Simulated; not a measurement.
# B2La5N6, PBE: a self-consistent calculation at fixed positions

Program: an electronic-structure code (development build), plane waves with its own PAW datasets. The cell is strained, with displaced atoms. It was generated, and needn't be a real material.

## Input

Lengths are in Å, energies in eV and positions fractional. Keys for the starting density, mixing and convergence are left out.

```yaml
crystal:
  lattice:
    - [-0.007922, 3.65977, -0.022864]
    - [6.267652, -1.843422, 0.001816]
    - [2.511769, 0.048821, -8.705874]
  atoms:
    - { symbol: B, position: [0.988041, 0.905626, 0.585001] }
    - { symbol: B, position: [0.01443, 0.091254, 0.410997] }
    - { symbol: La, position: [0.395809, 0.739488, 0.382274] }
    - { symbol: La, position: [0.643152, 0.231962, 0.631509] }
    - { symbol: La, position: [0.311695, 0.64545, 0.813912] }
    - { symbol: La, position: [0.669653, 0.364529, 0.185081] }
    - { symbol: "N", position: [0.030061, 0.040011, 0.258817] }
    - { symbol: "N", position: [0.992342, 0.963222, 0.726711] }
    - { symbol: "N", position: [0.327459, 0.654723, 0.074504] }
    - { symbol: "N", position: [0.627483, 0.313485, 0.928684] }
    - { symbol: La, position: [0.974074, 0.996053, 0.991993] }
    - { symbol: "N", position: [0.131585, 0.337958, 0.404345] }
    - { symbol: "N", position: [0.764466, 0.660463, 0.598378] }
kpoints:
  mp_grid: { grid: [5, 3, 2], shift: [0.0, 0.5, 0.0] }
magnetization:
  spin_polarized: false
scf:
  occupations: { method: fermi_dirac }
  lower_state_search: "off"
hamiltonian:
  pseudopotentials: { kind: paw }
  xc: pbe
basis:
  ecutwfc: 420
```

## Result

- Free energy: -33881.9314 eV per cell, -2606.3024 eV per atom (its zero depends on the PAW datasets)
- Energy extrapolated to zero smearing: -33881.9080 eV per cell
- Valence electrons: 91
- k-points at the start of the run: 16
- Spin: not polarised

Electrons near each atom are the smooth valence density's integral over a sphere (radii in Å: B 1.15, La 1.40, N 1.02). The spheres may overlap, only waves up to 11 Å⁻¹ are summed, and the values aren't ionic charges.

| Atom | Electrons |
|---|---|
| B 1 | 4.05 |
| B 2 | 3.87 |
| La 3 | 8.32 |
| La 4 | 8.34 |
| La 5 | 8.36 |
| La 6 | 8.34 |
| N 7 | 4.99 |
| N 8 | 5.15 |
| N 9 | 4.74 |
| N 10 | 4.70 |
| La 11 | 8.30 |
| N 12 | 4.97 |
| N 13 | 4.96 |

Long-wave Fourier components of the smooth valence density, as its integral over the cell times exp(-iG·r), in electrons:

| h k l | d, Å | Re | Im |
|---|---|---|---|
| 0 0 1 | 8.701 | -1.23 | 0.95 |
| 0 1 0 | 6.015 | 1.84 | 0.02 |
| 0 1 1 | 5.755 | -5.17 | 1.28 |
| 0 1 -1 | 4.407 | 3.45 | -2.40 |
| 0 0 2 | 4.351 | -0.51 | -0.31 |
| 0 1 2 | 4.111 | -3.26 | 0.51 |
| 1 -1 0 | 3.509 | 4.99 | 2.60 |
| 1 0 0 | 3.494 | 2.81 | 1.21 |
| 1 0 1 | 3.352 | -6.28 | -1.53 |
| 1 -1 -1 | 3.335 | -6.24 | -1.40 |
| 1 -1 1 | 3.179 | 3.09 | -2.17 |
| 1 0 -1 | 3.143 | 2.27 | -0.40 |
| 0 1 -2 | 3.135 | -0.03 | 0.59 |
| 0 2 1 | 3.124 | 11.8 | -0.49 |

This state isn't known to be the ground state.
